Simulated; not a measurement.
# Na3SbF6, a composed functional: a self-consistent calculation at fixed positions

Program: an electronic-structure code (development build), plane waves with its own PAW datasets. The cell is a known structure type with other elements put in, at an estimated volume. It was generated, and needn't be a real material.

## Input

Lengths are in Å, energies in eV and positions fractional. Keys for the starting density, mixing and convergence are left out.

```yaml
crystal:
  lattice:
    - [0.0, 4.126517, 4.126517]
    - [4.126517, 0.0, 4.126517]
    - [4.126517, 4.126517, 0.0]
  atoms:
    - { symbol: Na, position: [0.0, 0.0, 0.0] }
    - { symbol: Na, position: [0.25, 0.25, 0.25] }
    - { symbol: Na, position: [0.75, 0.75, 0.75] }
    - { symbol: Sb, position: [0.5, 0.5, 0.5] }
    - { symbol: F, position: [0.2838, 0.2838, 0.7162] }
    - { symbol: F, position: [0.7162, 0.7162, 0.2838] }
    - { symbol: F, position: [0.7162, 0.2838, 0.2838] }
    - { symbol: F, position: [0.2838, 0.7162, 0.7162] }
    - { symbol: F, position: [0.2838, 0.7162, 0.2838] }
    - { symbol: F, position: [0.7162, 0.2838, 0.7162] }
kpoints:
  mp_grid: { grid: [4, 4, 4], shift: [0.0, 0.0, 0.0] }
magnetization:
  spin_polarized: false
scf:
  occupations: { method: fermi_dirac }
  lower_state_search: "off"
hamiltonian:
  pseudopotentials: { kind: paw }
  xc:
    exchange: { pbe: { weight: 1.0, kappa: 0.712, mu: 0.2379 } }
    correlation: lda
basis:
  ecutwfc: 420
```

## Result

- Free energy: -15965.9253 eV per cell, -1596.5925 eV per atom (its zero depends on the PAW datasets)
- Energy extrapolated to zero smearing: -15965.9103 eV per cell
- Valence electrons: 84
- k-points at the start of the run: 8
- Spin: not polarised

Electrons near each atom are the smooth valence density's integral over a sphere (radii in Å: Na 1.40, Sb 1.40, F 0.96). The spheres may overlap, only waves up to 11 Å⁻¹ are summed, and the values aren't ionic charges.

| Atom | Electrons |
|---|---|
| Na 1 | 8.38 |
| Na 2 | 8.22 |
| Na 3 | 8.22 |
| Sb 4 | 16.02 |
| F 5 | 6.87 |
| F 6 | 6.87 |
| F 7 | 6.87 |
| F 8 | 6.87 |
| F 9 | 6.87 |
| F 10 | 6.87 |

Long-wave Fourier components of the smooth valence density, as its integral over the cell times exp(-iG·r), in electrons:

| h k l | d, Å | Re | Im |
|---|---|---|---|
| 0 0 1 | 4.765 | -11.8 | 0.00 |
| 0 1 0 | 4.765 | -11.8 | 0.00 |
| 1 0 0 | 4.765 | -11.8 | 0.00 |
| 1 1 1 | 4.765 | -11.8 | 0.00 |
| 0 1 1 | 4.127 | 16.8 | 0.00 |
| 1 0 1 | 4.127 | 16.8 | 0.00 |
| 1 1 0 | 4.127 | 16.8 | 0.00 |
| 0 1 -1 | 2.918 | 19.3 | 0.00 |
| 1 0 -1 | 2.918 | 19.3 | 0.00 |
| 1 1 2 | 2.918 | 19.3 | 0.00 |
| 1 2 1 | 2.918 | 19.3 | 0.00 |
| 1 -1 0 | 2.918 | 19.3 | 0.00 |
| 2 1 1 | 2.918 | 19.3 | 0.00 |
| 0 1 2 | 2.488 | 0.31 | 0.00 |

This state isn't known to be the ground state.
